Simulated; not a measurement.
# CaAl4, PBEsol: a self-consistent calculation at fixed positions

Program: an electronic-structure code (development build), plane waves with its own PAW datasets. The cell is a crystal's, with a point defect. It was generated, and needn't be a real material.

## Input

Lengths are in Å, energies in eV and positions fractional. Keys for the starting density, mixing and convergence are left out.

```yaml
crystal:
  lattice:
    - [0.051472, 4.132228, 4.131161]
    - [4.137586, 0.038478, 4.144155]
    - [4.130305, 4.13794, 0.045759]
  atoms:
    - { symbol: Ca, position: [0.88877, 0.872876, 0.814916] }
    - { symbol: Al, position: [0.464682, 0.511169, 0.458326] }
    - { symbol: Al, position: [0.973321, 0.41602, 0.519909] }
    - { symbol: Al, position: [0.549756, 0.442319, 0.038958] }
    - { symbol: Al, position: [0.507031, 0.005971, 0.476007] }
kpoints:
  mp_grid: { grid: [4, 4, 4], shift: [0.5, 0.5, 0.5] }
magnetization:
  spin_polarized: false
scf:
  occupations: { method: fermi_dirac }
  lower_state_search: "off"
hamiltonian:
  pseudopotentials: { kind: paw }
  xc: pbesol
basis:
  ecutwfc: 420
```

## Result

- Free energy: -3890.4317 eV per cell, -778.0863 eV per atom (its zero depends on the PAW datasets)
- Energy extrapolated to zero smearing: -3890.3877 eV per cell
- Valence electrons: 22
- k-points at the start of the run: 32
- Spin: not polarised

Electrons near each atom are the smooth valence density's integral over a sphere (radii in Å: Ca 1.40, Al 1.40). The spheres may overlap, only waves up to 11 Å⁻¹ are summed, and the values aren't ionic charges.

| Atom | Electrons |
|---|---|
| Ca 1 | 8.40 |
| Al 2 | 1.95 |
| Al 3 | 1.89 |
| Al 4 | 1.99 |
| Al 5 | 1.92 |

Long-wave Fourier components of the smooth valence density, as the integral over the cell of the density times exp(-iG·r), in electrons:

| h k l | d, Å | Re | Im |
|---|---|---|---|
| 1 1 1 | 4.801 | -3.68 | 3.44 |
| 0 1 0 | 4.742 | 2.47 | 3.99 |
| 0 0 1 | 4.731 | -0.09 | 6.03 |
| 1 0 0 | 4.722 | 2.73 | 5.26 |
| 1 0 1 | 4.116 | -1.96 | 8.01 |
| 1 1 0 | 4.114 | 0.83 | 6.40 |
| 0 1 1 | 4.108 | -2.72 | 6.82 |
| 1 2 1 | 2.928 | -4.89 | -1.96 |
| 1 1 2 | 2.923 | -4.48 | -3.70 |
| 2 1 1 | 2.921 | -5.52 | -0.40 |
| 0 1 -1 | 2.898 | 5.11 | -1.96 |
| 1 -1 0 | 2.892 | 5.39 | -0.64 |
| 1 0 -1 | 2.886 | 4.88 | -2.68 |
| 2 2 1 | 2.498 | -2.53 | -4.14 |

This state isn't known to be the ground state.
